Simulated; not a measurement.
# In2Co3S2, r2SCAN +U: a self-consistent calculation at fixed positions

Program: an electronic-structure code (development build), plane waves with its own PAW datasets. The cell is strained, with displaced atoms. It was generated, and needn't be a real material.

## Input

Lengths are in Å, energies in eV and positions fractional. Keys for the starting density, mixing and convergence are left out.

```yaml
crystal:
  lattice:
    - [-0.045214, -3.06589, 4.378258]
    - [2.647152, -1.668442, -4.431921]
    - [2.899038, 1.663946, 4.371874]
  atoms:
    - { symbol: In, position: [0.001727, 0.008391, 0.995562], spin: 0.0 }
    - { symbol: Co, position: [0.985483, 0.509017, 0.518508], spin: 3.0 }
    - { symbol: Co, position: [0.480861, 0.975334, 0.490027], spin: 3.0 }
    - { symbol: Co, position: [0.013105, 0.994584, 0.503075], spin: 3.0 }
    - { symbol: S, position: [0.754508, 0.288967, 0.839143], spin: 0.0 }
    - { symbol: S, position: [0.2808, 0.749928, 0.19467], spin: 0.0 }
    - { symbol: In, position: [0.473803, 0.480869, 0.498376], spin: 0.0 }
kpoints:
  mp_grid: { grid: [4, 4, 4], shift: [0.5, 0.5, 0.0] }
magnetization:
  spin_polarized: true
scf:
  occupations: { method: gaussian, width: 0.1352 }
hamiltonian:
  pseudopotentials: { kind: paw }
  xc: r2scan
  hubbard:
    projectors: all-electron-ortho-atomic
    sites: [{ species: Co, l: d, u_eff: 6.23 }]
basis:
  ecutwfc: 500
```

## Result

- Free energy: -28423.1171 eV per cell, -4060.4453 eV per atom (its zero depends on the PAW datasets)
- Energy extrapolated to zero smearing: -28423.1082 eV per cell
- Valence electrons: 89
- k-points at the start of the run: 32
- Spin: collinear
- Total spin moment of the cell: about 5.1 μB

Electrons near each atom are the smooth valence density's integral over a sphere (radii in Å: In 1.40, Co 1.39, S 1.32). The spheres may overlap, only waves up to 11 Å⁻¹ are summed, and the values aren't ionic charges. The spin moments are the program's own, from other spheres that don't overlap.

| Atom | Electrons | Spin moment, μB |
|---|---|---|
| In 1 | 11.50 | -0.05 |
| Co 2 | 16.99 | 1.71 |
| Co 3 | 17.19 | 1.64 |
| Co 4 | 17.22 | 1.65 |
| S 5 | 5.59 | -0.05 |
| S 6 | 6.06 | -0.04 |
| In 7 | 11.56 | -0.01 |

Long-wave Fourier components of the smooth valence density, as its integral over the cell times exp(-iG·r), in electrons:

| h k l | d, Å | Re | Im |
|---|---|---|---|
| 0 0 1 | 4.583 | -40.5 | 0.85 |
| 0 1 0 | 4.449 | 13.5 | 2.05 |
| 1 0 0 | 4.417 | 14.1 | -3.26 |
| 1 -1 1 | 4.394 | 12.7 | 3.20 |
| 0 1 -1 | 3.891 | -2.80 | -0.83 |
| 1 -1 0 | 3.880 | -2.98 | -2.54 |
| 1 0 1 | 3.816 | -2.80 | 7.52 |
| 1 0 -1 | 2.784 | 5.99 | -0.22 |
| 0 1 1 | 2.772 | 5.62 | -5.03 |
| 1 -1 2 | 2.748 | 5.05 | -1.54 |
| 1 -2 1 | 2.712 | 6.18 | -0.01 |
| 1 1 0 | 2.701 | 6.13 | -3.83 |
| 2 -1 1 | 2.672 | 5.92 | 3.23 |
| 1 -1 -1 | 2.382 | 8.52 | 2.51 |

This state isn't known to be the ground state.
